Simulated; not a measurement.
# GeAs, PBE with spin-orbit coupling: a self-consistent calculation at fixed positions

Program: an electronic-structure code (development build), plane waves with its own PAW datasets. The cell is a crystal's, with a point defect. It was generated, and needn't be a real material.

## Input

Lengths are in Å, energies in eV and positions fractional. Keys for the starting density, mixing and convergence are left out.

```yaml
crystal:
  lattice:
    - [0.000253, 3.513756, -0.03275]
    - [3.631434, 0.000253, -0.062486]
    - [1.864891, 1.782711, -2.901297]
  atoms:
    - { symbol: Ge, position: [0.422913, 0.394688, 0.173891] }
    - { symbol: As, position: [0.012548, 0.045536, 0.979507] }
kpoints:
  mp_grid: { grid: [6, 6, 6], shift: [0.0, 0.5, 0.5] }
magnetization:
  noncollinear: true
  spin_orbit: true
scf:
  occupations: { method: fermi_dirac, width: 0.0516 }
hamiltonian:
  pseudopotentials: { kind: paw_fr }
  xc: pbe
basis:
  ecutwfc: 420
```

## Result

- Free energy: -9150.8155 eV per cell, -4575.4078 eV per atom (its zero depends on the PAW datasets)
- Energy extrapolated to zero smearing: -9150.8134 eV per cell
- Valence electrons: 29
- k-points at the start of the run: 108
- Spin: spinor wavefunctions, with every site's spin moment under 0.01 μB

Electrons near each atom are the smooth valence density's integral over a sphere (radii in Å: Ge 1.40, As 1.40). The spheres may overlap, only waves up to 11 Å⁻¹ are summed, and the values aren't ionic charges.

| Atom | Electrons |
|---|---|
| Ge 1 | 13.14 |
| As 2 | 14.30 |

Long-wave Fourier components of the smooth valence density, as its integral over the cell times exp(-iG·r), in electrons:

| h k l | d, Å | Re | Im |
|---|---|---|---|
| 0 1 1 | 3.111 | 1.23 | 2.50 |
| 1 0 1 | 3.016 | 2.14 | 6.02 |
| 0 1 0 | 3.016 | 2.03 | -8.77 |
| 1 0 0 | 2.967 | 1.47 | -5.24 |
| 0 0 1 | 2.852 | 14.0 | -7.07 |
| 1 -1 0 | 2.525 | 17.2 | 0.30 |
| 1 1 1 | 2.524 | 17.3 | -1.61 |
| 1 1 2 | 1.926 | 10.4 | -6.81 |
| 1 -1 -1 | 1.901 | 11.0 | 6.05 |
| 1 -1 1 | 1.881 | 8.33 | -4.40 |
| 1 1 0 | 1.856 | 8.95 | 3.89 |
| 0 2 1 | 1.815 | 12.3 | -1.21 |
| 2 0 1 | 1.757 | 12.6 | -0.98 |
| 0 1 2 | 1.709 | 5.60 | 6.10 |

This state isn't known to be the ground state.
